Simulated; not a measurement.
# Br4Rb2I2Pt, PBE: a self-consistent calculation at fixed positions

Program: an electronic-structure code (development build), plane waves with its own PAW datasets. The cell is a known structure type with other elements put in, then strained and with its atoms displaced. It was generated, and needn't be a real material.

## Input

Lengths are in Å, energies in eV and positions fractional. Keys for the starting density, mixing and convergence are left out.

```yaml
crystal:
  lattice:
    - [-4.107546, 4.122102, 4.248388]
    - [4.193619, -4.162519, 4.366285]
    - [4.268975, 4.323949, -4.28606]
  atoms:
    - { symbol: Br, position: [0.203017, 0.206004, 0.405771] }
    - { symbol: Br, position: [0.218874, 0.807572, 0.004906] }
    - { symbol: Br, position: [0.791629, 0.78978, 0.590308] }
    - { symbol: Br, position: [0.797181, 0.206061, 0.00845] }
    - { symbol: Rb, position: [0.245538, 0.756422, 0.502186] }
    - { symbol: Rb, position: [0.746501, 0.241413, 0.494552] }
    - { symbol: I, position: [0.341028, 0.338057, 0.995922] }
    - { symbol: I, position: [0.649311, 0.658592, 0.003476] }
    - { symbol: Pt, position: [0.995544, 0.001909, 0.006998] }
kpoints:
  mp_grid: { grid: [3, 3, 3], shift: [0.0, 0.5, 0.0] }
magnetization:
  spin_polarized: false
scf:
  occupations: { method: fermi_dirac }
  lower_state_search: "off"
hamiltonian:
  pseudopotentials: { kind: paw }
  xc: pbe
basis:
  ecutwfc: 420
```

## Result

- Free energy: -45224.1045 eV per cell, -5024.9005 eV per atom (its zero depends on the PAW datasets)
- Energy extrapolated to zero smearing: -45224.1043 eV per cell
- Valence electrons: 98
- k-points at the start of the run: 14
- Spin: not polarised

Electrons near each atom are the smooth valence density's integral over a sphere (radii in Å: Br 1.40, Rb 1.40, I 1.40, Pt 1.40). The spheres may overlap, only waves up to 11 Å⁻¹ are summed, and the values aren't ionic charges.

| Atom | Electrons |
|---|---|
| Br 1 | 6.13 |
| Br 2 | 6.13 |
| Br 3 | 6.08 |
| Br 4 | 6.19 |
| Rb 5 | 7.43 |
| Rb 6 | 7.43 |
| I 7 | 15.10 |
| I 8 | 15.10 |
| Pt 9 | 17.06 |

Long-wave Fourier components of the smooth valence density, as its integral over the cell times exp(-iG·r), in electrons:

| h k l | d, Å | Re | Im |
|---|---|---|---|
| 0 1 0 | 6.095 | 7.16 | -0.44 |
| 0 0 1 | 6.092 | 32.8 | -1.37 |
| 0 1 -1 | 6.058 | 6.26 | 0.35 |
| 1 0 0 | 6.000 | 4.93 | -0.15 |
| 1 0 -1 | 5.976 | 4.03 | 0.59 |
| 1 -1 0 | 5.863 | 32.4 | 1.05 |
| 1 1 -1 | 4.307 | 10.5 | -0.09 |
| 1 -1 -1 | 4.228 | 35.1 | 1.48 |
| 1 -1 1 | 4.221 | 35.5 | 1.09 |
| 1 1 0 | 3.529 | 14.1 | -0.72 |
| 0 1 1 | 3.525 | -3.53 | -1.18 |
| 0 2 -1 | 3.505 | 14.2 | 0.45 |
| 1 1 -2 | 3.505 | 15.3 | 1.00 |
| 1 0 1 | 3.504 | -3.72 | -0.93 |

This state isn't known to be the ground state.
